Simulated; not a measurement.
# Ge4Rh4Tb4, a composed functional: a self-consistent calculation at fixed positions

Program: an electronic-structure code (development build), plane waves with its own PAW datasets. The cell is strained, with displaced atoms. It was generated, and needn't be a real material.

## Input

Lengths are in Å, energies in eV and positions fractional. Keys for the starting density, mixing and convergence are left out.

```yaml
crystal:
  lattice:
    - [7.111914, -0.001175, -0.002554]
    - [-0.000729, 4.414017, 0.001336]
    - [-0.002764, 0.002328, 7.714316]
  atoms:
    - { symbol: Ge, position: [0.83352, 0.256198, 0.567989] }
    - { symbol: Ge, position: [0.701382, 0.747178, 0.052359] }
    - { symbol: Ge, position: [0.362106, 0.263259, 0.958284] }
    - { symbol: Ge, position: [0.195746, 0.787202, 0.4221] }
    - { symbol: Rh, position: [0.238318, 0.301399, 0.589106] }
    - { symbol: Rh, position: [0.265306, 0.769101, 0.147398] }
    - { symbol: Rh, position: [0.713736, 0.271856, 0.867907] }
    - { symbol: Rh, position: [0.777388, 0.79053, 0.347828] }
    - { symbol: Tb, position: [0.001118, 0.263478, 0.166374] }
    - { symbol: Tb, position: [0.454573, 0.806077, 0.696102] }
    - { symbol: Tb, position: [0.515948, 0.24871, 0.304311] }
    - { symbol: Tb, position: [0.008571, 0.784684, 0.816686] }
kpoints:
  mp_grid: { grid: [3, 4, 3], shift: [0.0, 0.5, 0.5] }
magnetization:
  spin_polarized: false
scf:
  occupations: { method: fermi_dirac }
  lower_state_search: standard
hamiltonian:
  pseudopotentials: { kind: paw }
  xc: { exchange: r2scan, correlation: pbe }
basis:
  ecutwfc: 500
```

## Result

- Free energy: -82676.9280 eV per cell, -6889.7440 eV per atom (its zero depends on the PAW datasets)
- Energy extrapolated to zero smearing: -82676.7214 eV per cell
- Valence electrons: 200
- k-points at the start of the run: 18
- Spin: not polarised

Electrons near each atom are the smooth valence density's integral over a sphere (radii in Å: Ge 1.40, Rh 1.40, Tb 1.40). The spheres may overlap, only waves up to 11 Å⁻¹ are summed, and the values aren't ionic charges.

| Atom | Electrons |
|---|---|
| Ge 1 | 12.95 |
| Ge 2 | 13.16 |
| Ge 3 | 13.04 |
| Ge 4 | 13.39 |
| Rh 5 | 16.32 |
| Rh 6 | 16.52 |
| Rh 7 | 16.38 |
| Rh 8 | 16.34 |
| Tb 9 | 16.83 |
| Tb 10 | 16.86 |
| Tb 11 | 16.83 |
| Tb 12 | 16.77 |

Long-wave Fourier components of the smooth valence density, as the integral over the cell of the density times exp(-iG·r), in electrons:

| h k l | d, Å | Re | Im |
|---|---|---|---|
| 0 0 1 | 7.714 | 3.37 | -6.22 |
| 1 0 0 | 7.112 | -1.93 | -3.16 |
| 1 0 -1 | 5.231 | -1.29 | 9.78 |
| 1 0 1 | 5.227 | -1.12 | 6.22 |
| 0 1 0 | 4.414 | 7.03 | -1.22 |
| 0 0 2 | 3.857 | -9.15 | -1.08 |
| 0 1 1 | 3.832 | 0.70 | 0.64 |
| 0 1 -1 | 3.830 | -5.81 | 2.36 |
| 1 -1 0 | 3.751 | -7.92 | -5.41 |
| 1 1 0 | 3.750 | 5.87 | 5.96 |
| 2 0 0 | 3.556 | -21.1 | 9.13 |
| 1 0 -2 | 3.392 | 24.1 | 1.79 |
| 1 0 2 | 3.390 | -20.5 | -8.03 |
| 1 -1 -1 | 3.374 | 6.28 | -1.55 |

This state isn't known to be the ground state. Spin polarisation was switched off, and a magnetic state may lie much lower.
